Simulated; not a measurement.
# SnSe4Tl2HgS, r2SCAN: a self-consistent calculation at fixed positions

Program: an electronic-structure code (development build), plane waves with its own PAW datasets. The cell is a crystal's, with a point defect. It was generated, and needn't be a real material.

## Input

Lengths are in Å, energies in eV and positions fractional. Keys for the starting density, mixing and convergence are left out.

```yaml
crystal:
  lattice:
    - [0.055002, 6.361764, -0.1773]
    - [6.507325, 0.055002, 0.091385]
    - [3.191657, 3.382037, -6.244353]
  atoms:
    - { symbol: Sn, position: [0.49793, 0.457669, 0.006685] }
    - { symbol: Se, position: [0.463569, 0.398043, 0.727721] }
    - { symbol: Se, position: [0.574401, 0.086502, 0.298016] }
    - { symbol: Se, position: [0.881434, 0.85579, 0.714826] }
    - { symbol: Se, position: [0.168787, 0.58657, 0.294181] }
    - { symbol: Tl, position: [0.741768, 0.219658, 0.552399] }
    - { symbol: Tl, position: [0.245775, 0.761009, 0.483956] }
    - { symbol: Hg, position: [0.06186, 0.994827, 0.00697] }
    - { symbol: S, position: [0.98201, 0.501803, 0.976869] }
kpoints:
  mp_grid: { grid: [3, 3, 3], shift: [0.0, 0.5, 0.5] }
magnetization:
  spin_polarized: false
scf:
  occupations: { method: fermi_dirac, width: 0.1235 }
  lower_state_search: "off"
hamiltonian:
  pseudopotentials: { kind: paw }
  xc: r2scan
basis:
  ecutwfc: 500
```

## Result

- Free energy: -65599.1951 eV per cell, -7288.7995 eV per atom (its zero depends on the PAW datasets)
- Energy extrapolated to zero smearing: -65599.0669 eV per cell
- Valence electrons: 130
- k-points at the start of the run: 14
- Spin: not polarised

Electrons near each atom are the smooth valence density's integral over a sphere (radii in Å: Sn 1.40, Se 1.40, Tl 1.40, Hg 1.40, S 1.32). The spheres may overlap, only waves up to 11 Å⁻¹ are summed, and the values aren't ionic charges.

| Atom | Electrons |
|---|---|
| Sn 1 | 12.15 |
| Se 2 | 15.28 |
| Se 3 | 15.05 |
| Se 4 | 15.12 |
| Se 5 | 15.11 |
| Tl 6 | 11.45 |
| Tl 7 | 11.55 |
| Hg 8 | 18.44 |
| S 9 | 5.14 |

Long-wave Fourier components of the smooth valence density, as its integral over the cell times exp(-iG·r), in electrons:

| h k l | d, Å | Re | Im |
|---|---|---|---|
| 0 0 1 | 6.192 | -0.05 | 2.55 |
| 0 1 0 | 5.829 | 1.41 | 0.44 |
| 1 0 1 | 5.787 | -5.83 | -3.58 |
| 0 1 1 | 5.691 | -0.02 | -7.21 |
| 1 0 0 | 5.528 | -0.10 | -5.65 |
| 1 1 1 | 4.587 | 3.59 | -2.08 |
| 1 -1 0 | 4.504 | 2.28 | -11.2 |
| 1 -1 1 | 3.751 | 48.5 | 32.4 |
| 1 1 2 | 3.722 | 28.8 | -52.2 |
| 1 1 0 | 3.651 | 36.0 | 42.7 |
| 1 0 2 | 3.554 | 25.4 | -9.55 |
| 1 -1 -1 | 3.543 | 25.4 | -49.8 |
| 0 1 -1 | 3.532 | -1.87 | -0.80 |
| 0 1 2 | 3.440 | 2.54 | -4.40 |

This state isn't known to be the ground state.
